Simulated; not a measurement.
# Lu2Si4F4, LDA: a self-consistent calculation at fixed positions

Program: an electronic-structure code (development build), plane waves with its own PAW datasets. The cell is a known structure type with other elements put in, then strained and with its atoms displaced. It was generated, and needn't be a real material.

## Input

Lengths are in Å, energies in eV and positions fractional. Keys for the starting density, mixing and convergence are left out.

```yaml
crystal:
  lattice:
    - [6.180811, 0.005741, 0.142642]
    - [0.005741, 6.234532, 0.157762]
    - [0.092404, 0.102199, 3.867734]
  atoms:
    - { symbol: Lu, position: [0.000455, 0.021496, 0.990105] }
    - { symbol: Lu, position: [0.477712, 0.508113, 0.988595] }
    - { symbol: Si, position: [0.364957, 0.876833, 0.491985] }
    - { symbol: Si, position: [0.164481, 0.368125, 0.487139] }
    - { symbol: Si, position: [0.617773, 0.136474, 0.538917] }
    - { symbol: Si, position: [0.853339, 0.627228, 0.516134] }
    - { symbol: F, position: [0.161477, 0.652296, 0.508134] }
    - { symbol: F, position: [0.322601, 0.173016, 0.536098] }
    - { symbol: F, position: [0.856592, 0.318613, 0.467323] }
    - { symbol: F, position: [0.650964, 0.84337, 0.478034] }
kpoints:
  mp_grid: { grid: [3, 3, 5], shift: [0.0, 0.0, 0.0] }
magnetization:
  spin_polarized: false
scf:
  occupations: { method: fermi_dirac }
  lower_state_search: "off"
hamiltonian:
  pseudopotentials: { kind: paw }
  xc: lda
basis:
  ecutwfc: 420
```

## Result

- Free energy: -34581.8181 eV per cell, -3458.1818 eV per atom (its zero depends on the PAW datasets)
- Energy extrapolated to zero smearing: -34581.7126 eV per cell
- Valence electrons: 94
- k-points at the start of the run: 23
- Spin: not polarised

Electrons near each atom are the smooth valence density's integral over a sphere (radii in Å: Lu 1.40, Si 1.40, F 0.96). The spheres may overlap, only waves up to 11 Å⁻¹ are summed, and the values aren't ionic charges.

| Atom | Electrons |
|---|---|
| Lu 1 | 22.85 |
| Lu 2 | 22.95 |
| Si 3 | 4.43 |
| Si 4 | 5.52 |
| Si 5 | 4.29 |
| Si 6 | 3.94 |
| F 7 | 6.86 |
| F 8 | 6.99 |
| F 9 | 6.81 |
| F 10 | 6.88 |

Long-wave Fourier components of the smooth valence density, as its integral over the cell times exp(-iG·r), in electrons:

| h k l | d, Å | Re | Im |
|---|---|---|---|
| 0 1 0 | 6.228 | -0.09 | -3.04 |
| 1 0 0 | 6.176 | 0.15 | -4.58 |
| 1 1 0 | 4.385 | 29.4 | -1.01 |
| 1 -1 0 | 4.385 | 30.6 | 8.59 |
| 0 0 1 | 3.861 | 8.80 | 2.60 |
| 0 1 1 | 3.360 | 0.45 | -0.43 |
| 1 0 1 | 3.345 | 2.32 | -2.54 |
| 0 1 -1 | 3.208 | -0.85 | -1.25 |
| 1 0 -1 | 3.207 | -2.61 | -0.60 |
| 0 2 0 | 3.114 | 23.8 | -6.68 |
| 2 0 0 | 3.088 | 24.7 | 4.33 |
| 1 1 1 | 3.003 | 40.3 | 0.64 |
| 1 -1 -1 | 2.902 | 38.0 | 0.19 |
| 1 -1 1 | 2.893 | 41.1 | 6.59 |

This state isn't known to be the ground state.
